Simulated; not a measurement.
# P4Cr2, PBE: a self-consistent calculation at fixed positions

Program: an electronic-structure code (development build), plane waves with its own PAW datasets. The cell is strained, with displaced atoms. It was generated, and needn't be a real material.

## Input

Lengths are in Å, energies in eV and positions fractional. Keys for the starting density, mixing and convergence are left out.

```yaml
crystal:
  lattice:
    - [-0.031361, 3.212924, 0.059719]
    - [3.956373, -1.648909, -0.044258]
    - [-0.583711, 1.49118, -6.520998]
  atoms:
    - { symbol: P, position: [0.576442, 0.814152, 0.610965] }
    - { symbol: P, position: [0.385743, 0.177514, 0.392909] }
    - { symbol: P, position: [0.152704, 0.229887, 0.96162] }
    - { symbol: P, position: [0.859505, 0.747567, 0.007624] }
    - { symbol: Cr, position: [0.794924, 0.326276, 0.696229] }
    - { symbol: Cr, position: [0.152351, 0.580563, 0.278058] }
kpoints:
  mp_grid: { grid: [6, 5, 3], shift: [0.5, 0.0, 0.5] }
magnetization:
  spin_polarized: false
scf:
  occupations: { method: fermi_dirac }
  lower_state_search: "off"
hamiltonian:
  pseudopotentials: { kind: paw }
  xc: pbe
basis:
  ecutwfc: 420
```

## Result

- Free energy: -9778.8671 eV per cell, -1629.8112 eV per atom (its zero depends on the PAW datasets)
- Energy extrapolated to zero smearing: -9778.8335 eV per cell
- Valence electrons: 48
- k-points at the start of the run: 45
- Spin: not polarised

Electrons near each atom are the smooth valence density's integral over a sphere (radii in Å: P 1.39, Cr 1.40). The spheres may overlap, only waves up to 11 Å⁻¹ are summed, and the values aren't ionic charges.

| Atom | Electrons |
|---|---|
| P 1 | 4.82 |
| P 2 | 4.71 |
| P 3 | 5.15 |
| P 4 | 5.00 |
| Cr 5 | 14.01 |
| Cr 6 | 13.67 |

Long-wave Fourier components of the smooth valence density, as the integral over the cell of the density times exp(-iG·r), in electrons:

| h k l | d, Å | Re | Im |
|---|---|---|---|
| 0 0 1 | 6.550 | -4.76 | 0.31 |
| 0 1 0 | 3.926 | -11.9 | -4.37 |
| 0 1 -1 | 3.499 | -9.66 | -2.20 |
| 0 0 2 | 3.275 | -12.4 | -2.05 |
| 0 1 1 | 3.250 | 13.2 | 6.39 |
| 1 -1 0 | 2.923 | -14.1 | 1.99 |
| 1 -1 1 | 2.920 | 10.2 | -0.73 |
| 1 0 0 | 2.917 | 7.22 | 0.96 |
| 1 0 1 | 2.836 | -14.2 | -4.15 |
| 0 1 -2 | 2.625 | 13.6 | 2.14 |
| 1 0 -1 | 2.521 | 15.8 | 1.18 |
| 1 -1 -1 | 2.474 | 1.75 | -0.01 |
| 1 -1 2 | 2.468 | 14.2 | 0.67 |
| 0 1 2 | 2.418 | 6.07 | 1.99 |

This state isn't known to be the ground state. Spin polarisation was switched off, and a magnetic state may lie much lower.
